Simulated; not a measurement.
# Ge2W, PBE: a self-consistent calculation at fixed positions

Program: an electronic-structure code (development build), plane waves with its own PAW datasets. The cell matches entry 1533014 of the Crystallography Open Database, at 1.001 times its volume per atom.

## Input

Lengths are in Å, energies in eV and positions fractional. Keys for the starting density, mixing and convergence are left out.

```yaml
crystal:
  lattice:
    - [0.0, 3.321295, 0.0]
    - [3.321295, 0.0, 0.0]
    - [1.660647, 1.660647, -4.097597]
  atoms:
    - { symbol: Ge, position: [0.3333, 0.3333, 0.3334] }
    - { symbol: Ge, position: [0.6667, 0.6667, 0.6666] }
    - { symbol: W, position: [0.0, 0.0, 0.0] }
kpoints:
  mp_grid: { grid: [6, 6, 5], shift: [0.5, 0.5, 0.0] }
magnetization:
  spin_polarized: false
scf:
  occupations: { method: fermi_dirac }
  lower_state_search: "off"
hamiltonian:
  pseudopotentials: { kind: paw }
  xc: pbe
basis:
  ecutwfc: 420
```

## Result

- Free energy: -18974.5371 eV per cell, -6324.8457 eV per atom (its zero depends on the PAW datasets)
- Energy extrapolated to zero smearing: -18974.5188 eV per cell
- Valence electrons: 42
- k-points at the start of the run: 54
- Spin: not polarised

Electrons near each atom are the smooth valence density's integral over a sphere (radii in Å: Ge 1.40, W 1.40). The spheres may overlap, only waves up to 11 Å⁻¹ are summed, and the values aren't ionic charges.

| Atom | Electrons |
|---|---|
| Ge 1 | 13.35 |
| Ge 2 | 13.35 |
| W 3 | 12.58 |

Long-wave Fourier components of the smooth valence density, as its integral over the cell times exp(-iG·r), in electrons:

| h k l | d, Å | Re | Im |
|---|---|---|---|
| 0 0 1 | 4.098 | -1.48 | 0.00 |
| 0 1 0 | 3.078 | -2.23 | 0.00 |
| 0 1 1 | 3.078 | -2.23 | 0.00 |
| 1 0 0 | 3.078 | -2.23 | 0.00 |
| 1 0 1 | 3.078 | -2.23 | 0.00 |
| 1 1 1 | 2.349 | 21.7 | 0.00 |
| 1 -1 0 | 2.349 | 21.7 | 0.00 |
| 0 1 2 | 2.110 | 19.5 | 0.00 |
| 1 0 2 | 2.110 | 19.5 | 0.00 |
| 0 1 -1 | 2.110 | 19.5 | 0.00 |
| 1 0 -1 | 2.110 | 19.5 | 0.00 |
| 0 0 2 | 2.049 | -3.49 | 0.00 |
| 1 1 2 | 2.038 | -3.40 | 0.00 |
| 1 1 0 | 2.038 | -3.40 | 0.00 |

This state isn't known to be the ground state.
